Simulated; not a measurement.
# Pd4Te6Hf2, a composed functional +U: a self-consistent calculation at fixed positions

Program: an electronic-structure code (development build), plane waves with its own PAW datasets. The cell is a known structure type with other elements put in, at an estimated volume. It was generated, and needn't be a real material.

## Input

Lengths are in Å, energies in eV and positions fractional. Keys for the starting density, mixing and convergence are left out.

```yaml
crystal:
  lattice:
    - [0.0, 4.069273, 0.0]
    - [10.132027, -2.034636, 0.0]
    - [0.902798, 0.0, -7.186703]
  atoms:
    - { symbol: Pd, position: [0.95292, 0.90584, 0.15249] }
    - { symbol: Pd, position: [0.04708, 0.09416, 0.84751] }
    - { symbol: Te, position: [0.41779, 0.83558, 0.36739] }
    - { symbol: Te, position: [0.58221, 0.16442, 0.63261] }
    - { symbol: Te, position: [0.24833, 0.49666, 0.78522] }
    - { symbol: Te, position: [0.75167, 0.50334, 0.21478] }
    - { symbol: Pd, position: [0.28786, 0.57572, 0.42929] }
    - { symbol: Pd, position: [0.71214, 0.42428, 0.57071] }
    - { symbol: Te, position: [0.91672, 0.83344, 0.82037] }
    - { symbol: Te, position: [0.08328, 0.16656, 0.17963] }
    - { symbol: Hf, position: [0.35375, 0.7075, 0.05456] }
    - { symbol: Hf, position: [0.64625, 0.2925, 0.94544] }
kpoints:
  mp_grid: { grid: [5, 2, 3], shift: [0.0, 0.0, 0.0] }
magnetization:
  spin_polarized: false
scf:
  occupations: { method: gaussian, width: 0.1996 }
  lower_state_search: "off"
hamiltonian:
  pseudopotentials: { kind: paw }
  xc: { exchange: r2scan, correlation: pbesol }
  hubbard:
    projectors: all-electron-ortho-atomic
    sites: [{ species: Pd, l: d, u_eff: 2.16 }]
basis:
  ecutwfc: 500
```

## Result

- Free energy: -101496.5877 eV per cell, -8458.0490 eV per atom (its zero depends on the PAW datasets)
- Energy extrapolated to zero smearing: -101496.5186 eV per cell
- Valence electrons: 220
- k-points at the start of the run: 16
- Spin: not polarised

Electrons near each atom are the smooth valence density's integral over a sphere (radii in Å: Pd 1.40, Te 1.40, Hf 1.40). The spheres may overlap, only waves up to 11 Å⁻¹ are summed, and the values aren't ionic charges.

| Atom | Electrons |
|---|---|
| Pd 1 | 17.56 |
| Pd 2 | 17.56 |
| Te 3 | 14.23 |
| Te 4 | 14.23 |
| Te 5 | 14.26 |
| Te 6 | 14.26 |
| Pd 7 | 17.56 |
| Pd 8 | 17.56 |
| Te 9 | 14.26 |
| Te 10 | 14.26 |
| Hf 11 | 23.89 |
| Hf 12 | 23.89 |

Eigenvalues of the Hubbard occupation matrices (for one spin):

- Pd 1 4d: 0.91 0.92 0.95 0.95 0.96
- Pd 2 4d: 0.91 0.92 0.95 0.95 0.96
- Pd 7 4d: 0.91 0.94 0.94 0.97 0.98
- Pd 8 4d: 0.91 0.94 0.94 0.97 0.98

Long-wave Fourier components of the smooth valence density, as its integral over the cell times exp(-iG·r), in electrons:

| h k l | d, Å | Re | Im |
|---|---|---|---|
| 0 1 0 | 10.053 | -14.7 | 0.00 |
| 0 0 1 | 7.187 | 33.2 | 0.00 |
| 0 1 1 | 6.225 | 52.8 | 0.00 |
| 0 1 -1 | 5.529 | -12.0 | 0.00 |
| 0 2 0 | 5.027 | -8.01 | 0.00 |
| 0 2 1 | 4.384 | -34.6 | 0.00 |
| 1 0 0 | 3.988 | -4.20 | 0.00 |
| 1 -1 0 | 3.988 | -4.20 | 0.00 |
| 0 2 -1 | 3.897 | -34.0 | 0.00 |
| 0 0 2 | 3.593 | 2.18 | 0.00 |
| 0 1 2 | 3.526 | -22.9 | 0.00 |
| 1 0 1 | 3.525 | 7.05 | 0.00 |
| 1 -1 -1 | 3.525 | 7.05 | 0.00 |
| 1 1 0 | 3.478 | 67.3 | 0.00 |

This state isn't known to be the ground state.
